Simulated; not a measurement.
# B2Co3Y, LDA: a self-consistent calculation at fixed positions

Program: an electronic-structure code (development build), plane waves with its own PAW datasets. The cell matches entry 1510627 of the Crystallography Open Database, at 1.046 times its volume per atom.

## Input

Lengths are in Å, energies in eV and positions fractional. Keys for the starting density, mixing and convergence are left out.

```yaml
crystal:
  lattice:
    - [5.09736617, 0.0, 0.0]
    - [-2.54868309, 4.41444499, 0.0]
    - [0.0, 0.0, 3.0710083]
  atoms:
    - { symbol: B, position: [0.3333, 0.6667, 0.0], spin: 0.0 }
    - { symbol: B, position: [0.6666, 0.3333, 0.0], spin: 0.0 }
    - { symbol: Co, position: [0.5, 0.0, 0.5], spin: 3.0 }
    - { symbol: Co, position: [0.5, 0.5, 0.5], spin: 3.0 }
    - { symbol: Co, position: [0.0, 0.5, 0.5], spin: 3.0 }
    - { symbol: "Y", position: [0.0, 0.0, 0.0], spin: 0.0 }
kpoints:
  mp_grid: { grid: [4, 4, 6], shift: [0.0, 0.0, 0.5] }
magnetization:
  spin_polarized: true
scf:
  occupations: { method: fermi_dirac }
hamiltonian:
  pseudopotentials: { kind: paw }
  xc: lda
basis:
  ecutwfc: 420
```

## Result

- Free energy: -19236.4862 eV per cell, -3206.0810 eV per atom (its zero depends on the PAW datasets)
- Energy extrapolated to zero smearing: -19236.4195 eV per cell
- Valence electrons: 68
- k-points at the start of the run: 21
- Spin: collinear, with every site's spin moment under 0.01 μB

Electrons near each atom are the smooth valence density's integral over a sphere (radii in Å: B 1.15, Co 1.39, Y 1.40). The spheres may overlap, only waves up to 11 Å⁻¹ are summed, and the values aren't ionic charges.

| Atom | Electrons |
|---|---|
| B 1 | 2.83 |
| B 2 | 2.83 |
| Co 3 | 17.17 |
| Co 4 | 17.17 |
| Co 5 | 17.17 |
| Y 6 | 8.96 |

Long-wave Fourier components of the smooth valence density, as its integral over the cell times exp(-iG·r), in electrons:

| h k l | d, Å | Re | Im |
|---|---|---|---|
| 1 0 0 | 4.414 | -9.24 | 0.00 |
| 1 -1 0 | 4.414 | -9.24 | 0.00 |
| 0 1 0 | 4.414 | -9.24 | 0.00 |
| 0 0 1 | 3.071 | -30.1 | 0.00 |
| 2 -1 0 | 2.549 | -5.35 | 0.00 |
| 1 1 0 | 2.549 | -5.35 | 0.00 |
| 1 -2 0 | 2.549 | -5.35 | 0.00 |
| 1 0 1 | 2.521 | 14.6 | 0.00 |
| 1 0 -1 | 2.521 | 14.6 | 0.00 |
| 1 -1 1 | 2.521 | 14.6 | 0.00 |
| 1 -1 -1 | 2.521 | 14.6 | 0.00 |
| 0 1 1 | 2.521 | 14.6 | 0.00 |
| 0 1 -1 | 2.521 | 14.6 | 0.00 |
| 2 0 0 | 2.207 | 33.6 | 0.00 |

This state isn't known to be the ground state.
